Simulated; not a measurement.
# Bi2O9SrTa2, a composed functional: a self-consistent calculation at fixed positions

Program: an electronic-structure code (development build), plane waves with its own PAW datasets. The cell is strained, with displaced atoms. It was generated, and needn't be a real material.

## Input

Lengths are in Å, energies in eV and positions fractional. Keys for the starting density, mixing and convergence are left out.

```yaml
crystal:
  lattice:
    - [-2.27013993, 2.10660332, 12.86374447]
    - [1.67863056, -1.73567147, 12.71341806]
    - [2.3762151, 1.84174665, -12.80580758]
  atoms:
    - { symbol: Bi, position: [0.16655901, 0.19386783, 0.96216189] }
    - { symbol: Bi, position: [0.79409364, 0.78408932, 0.98953168] }
    - { symbol: O, position: [0.51459684, 0.503781, 0.0196368] }
    - { symbol: O, position: [0.32189918, 0.34513941, 0.97582473] }
    - { symbol: O, position: [0.66687776, 0.65242256, 0.02222933] }
    - { symbol: Sr, position: [0.9711411, 0.99850307, 0.97746866] }
    - { symbol: O, position: [0.74861542, 0.22589433, 0.47601097] }
    - { symbol: O, position: [0.25241047, 0.77084733, 0.52912314] }
    - { symbol: O, position: [0.5820277, 0.07865379, 0.50591093] }
    - { symbol: O, position: [0.05866394, 0.58612404, 0.48645422] }
    - { symbol: O, position: [0.39474768, 0.90188102, 0.4518042] }
    - { symbol: O, position: [0.94596922, 0.41235672, 0.51476564] }
    - { symbol: Ta, position: [0.40332928, 0.39066201, 0.96569196] }
    - { symbol: Ta, position: [0.5415306, 0.56068643, 0.93760922] }
kpoints:
  mp_grid: { grid: [5, 5, 6], shift: [0.0, 0.5, 0.0] }
magnetization:
  spin_polarized: false
scf:
  occupations: { method: fermi_dirac, width: 0.011 }
  lower_state_search: "off"
hamiltonian:
  pseudopotentials: { kind: paw }
  xc: { exchange: { rpw86: 0.76, rpbe: 0.24 }, correlation: pbe }
basis:
  ecutwfc: 420
```

## Result

- Free energy: -53644.6147 eV per cell, -3831.7582 eV per atom (its zero depends on the PAW datasets)
- Energy extrapolated to zero smearing: -53644.6147 eV per cell
- Valence electrons: 120
- k-points at the start of the run: 76
- Spin: not polarised

Electrons near each atom are the smooth valence density's integral over a sphere (radii in Å: Bi 1.40, O 0.95, Sr 1.40, Ta 1.40). The spheres may overlap, only waves up to 11 Å⁻¹ are summed, and the values aren't ionic charges.

| Atom | Electrons |
|---|---|
| Bi 1 | 12.49 |
| Bi 2 | 12.52 |
| O 3 | 5.72 |
| O 4 | 5.77 |
| O 5 | 5.83 |
| Sr 6 | 8.03 |
| O 7 | 5.65 |
| O 8 | 5.64 |
| O 9 | 5.76 |
| O 10 | 5.81 |
| O 11 | 5.76 |
| O 12 | 5.84 |
| Ta 13 | 12.20 |
| Ta 14 | 12.37 |

Long-wave Fourier components of the smooth valence density, as the integral over the cell of the density times exp(-iG·r), in electrons:

| h k l | d, Å | Re | Im |
|---|---|---|---|
| 1 1 -1 | 12.774 | 1.53 | -0.66 |
| 2 2 -2 | 6.387 | 5.34 | 0.99 |
| 3 3 -3 | 4.258 | -23.5 | 0.90 |
| 1 0 -1 | 4.027 | -15.0 | 1.14 |
| 0 1 0 | 3.969 | -12.3 | -1.14 |
| 1 0 0 | 3.915 | -10.2 | -1.05 |
| 0 1 -1 | 3.879 | -16.5 | 1.15 |
| 2 1 -2 | 3.724 | -2.26 | 0.74 |
| 2 1 -1 | 3.621 | -3.93 | -0.38 |
| 1 2 -1 | 3.590 | -4.76 | -0.66 |
| 1 2 -2 | 3.536 | -4.70 | -0.22 |
| 3 2 -3 | 3.248 | 27.5 | 0.42 |
| 4 4 -4 | 3.193 | -10.6 | -0.09 |
| 3 2 -2 | 3.169 | 26.8 | 8.11 |

This state isn't known to be the ground state.
